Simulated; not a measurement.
# Cu3PbS4, PBE: a self-consistent calculation at fixed positions

Program: an electronic-structure code (development build), plane waves with its own PAW datasets. The cell is a known structure type with other elements put in, at an estimated volume. It was generated, and needn't be a real material.

## Input

Lengths are in Å, energies in eV and positions fractional. Keys for the starting density, mixing and convergence are left out.

```yaml
crystal:
  lattice:
    - [5.584016, 0.0, 0.0]
    - [0.0, 5.584016, 0.0]
    - [0.0, 0.0, 5.584016]
  atoms:
    - { symbol: Cu, position: [0.0, 0.5, 0.5] }
    - { symbol: Cu, position: [0.5, 0.0, 0.5] }
    - { symbol: Cu, position: [0.5, 0.5, 0.0] }
    - { symbol: Pb, position: [0.5, 0.5, 0.5] }
    - { symbol: S, position: [0.2554, 0.2554, 0.2554] }
    - { symbol: S, position: [0.2554, 0.7446, 0.7446] }
    - { symbol: S, position: [0.7446, 0.7446, 0.2554] }
    - { symbol: S, position: [0.7446, 0.2554, 0.7446] }
kpoints:
  mp_grid: { grid: [3, 3, 3], shift: [0.0, 0.0, 0.0] }
magnetization:
  spin_polarized: false
scf:
  occupations: { method: fermi_dirac }
  lower_state_search: "off"
hamiltonian:
  pseudopotentials: { kind: paw }
  xc: pbe
total_charge: 1
basis:
  ecutwfc: 420
```

## Result

- Free energy: -35395.2493 eV per cell, -4424.4062 eV per atom (its zero depends on the PAW datasets)
- Energy extrapolated to zero smearing: -35395.1367 eV per cell
- Valence electrons: 94
- k-points at the start of the run: 4
- Spin: not polarised

Electrons near each atom are the smooth valence density's integral over a sphere (radii in Å: Cu 1.40, Pb 1.40, S 1.32). The spheres may overlap, only waves up to 11 Å⁻¹ are summed, and the values aren't ionic charges.

| Atom | Electrons |
|---|---|
| Cu 1 | 18.47 |
| Cu 2 | 18.47 |
| Cu 3 | 18.47 |
| Pb 4 | 12.44 |
| S 5 | 5.31 |
| S 6 | 5.31 |
| S 7 | 5.31 |
| S 8 | 5.31 |

Long-wave Fourier components of the smooth valence density, as its integral over the cell times exp(-iG·r), in electrons:

| h k l | d, Å | Re | Im |
|---|---|---|---|
| 0 0 1 | 5.584 | -29.2 | 0.00 |
| 0 1 0 | 5.584 | -29.2 | 0.00 |
| 1 0 0 | 5.584 | -29.2 | 0.00 |
| 0 1 1 | 3.949 | -6.71 | 0.00 |
| 0 1 -1 | 3.949 | -6.71 | 0.00 |
| 1 0 1 | 3.949 | -6.71 | 0.00 |
| 1 0 -1 | 3.949 | -6.71 | 0.00 |
| 1 1 0 | 3.949 | -6.71 | 0.00 |
| 1 -1 0 | 3.949 | -6.71 | 0.00 |
| 1 1 1 | 3.224 | 36.9 | 11.6 |
| 1 1 -1 | 3.224 | 36.9 | -11.6 |
| 1 -1 1 | 3.224 | 36.9 | -11.6 |
| 1 -1 -1 | 3.224 | 36.9 | 11.6 |
| 0 0 2 | 2.792 | 40.1 | 0.00 |

This state isn't known to be the ground state.
